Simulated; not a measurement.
# CsCd4As3, PBEsol with spin-orbit coupling: a self-consistent calculation at fixed positions

Program: an electronic-structure code (development build), plane waves with its own PAW datasets. The cell matches entry 4326065 of the Crystallography Open Database, at 0.985 times its volume per atom.

## Input

Lengths are in Å, energies in eV and positions fractional. Keys for the starting density, mixing and convergence are left out.

```yaml
crystal:
  lattice:
    - [4.476024, 0.0, 0.0]
    - [0.0, 4.476024, 0.0]
    - [0.0, 0.0, 10.731912]
  atoms:
    - { symbol: Cs, position: [0.0, 0.0, 0.5] }
    - { symbol: Cd, position: [0.0, 0.5, 0.16323] }
    - { symbol: Cd, position: [0.5, 0.0, 0.16323] }
    - { symbol: Cd, position: [0.0, 0.5, 0.83677] }
    - { symbol: Cd, position: [0.5, 0.0, 0.83677] }
    - { symbol: As, position: [0.5, 0.5, 0.3015] }
    - { symbol: As, position: [0.5, 0.5, 0.6985] }
    - { symbol: As, position: [0.0, 0.0, 0.0] }
kpoints:
  mp_grid: { grid: [4, 4, 2], shift: [0.5, 0.5, 0.5] }
magnetization:
  noncollinear: true
  spin_orbit: true
scf:
  occupations: { method: fermi_dirac }
hamiltonian:
  pseudopotentials: { kind: paw_fr }
  xc: pbesol
basis:
  ecutwfc: 420
```

## Result

- Free energy: -52778.2648 eV per cell, -6597.2831 eV per atom (its zero depends on the PAW datasets)
- Energy extrapolated to zero smearing: -52778.2644 eV per cell
- Valence electrons: 134
- k-points at the start of the run: 3
- Spin: spinor wavefunctions, with every site's spin moment under 0.01 μB

Electrons near each atom are the smooth valence density's integral over a sphere (radii in Å: Cs 1.40, Cd 1.40, As 1.40). The spheres may overlap, only waves up to 11 Å⁻¹ are summed, and the values aren't ionic charges.

| Atom | Electrons |
|---|---|
| Cs 1 | 6.68 |
| Cd 2 | 18.77 |
| Cd 3 | 18.77 |
| Cd 4 | 18.77 |
| Cd 5 | 18.77 |
| As 6 | 14.04 |
| As 7 | 14.04 |
| As 8 | 14.07 |

Long-wave Fourier components of the smooth valence density, as its integral over the cell times exp(-iG·r), in electrons:

| h k l | d, Å | Re | Im |
|---|---|---|---|
| 0 0 1 | 10.732 | 37.1 | 0.00 |
| 0 0 2 | 5.366 | -33.8 | 0.00 |
| 0 1 0 | 4.476 | -7.24 | 0.00 |
| 1 0 0 | 4.476 | -7.24 | 0.00 |
| 0 1 1 | 4.131 | 14.8 | 0.00 |
| 0 1 -1 | 4.131 | 14.8 | 0.00 |
| 1 0 1 | 4.131 | 14.8 | 0.00 |
| 1 0 -1 | 4.131 | 14.8 | 0.00 |
| 0 0 3 | 3.577 | -33.8 | 0.00 |
| 0 1 2 | 3.437 | 32.2 | 0.00 |
| 0 1 -2 | 3.437 | 32.2 | 0.00 |
| 1 0 2 | 3.437 | 32.2 | 0.00 |
| 1 0 -2 | 3.437 | 32.2 | 0.00 |
| 1 1 0 | 3.165 | -21.0 | 0.00 |

This state isn't known to be the ground state.
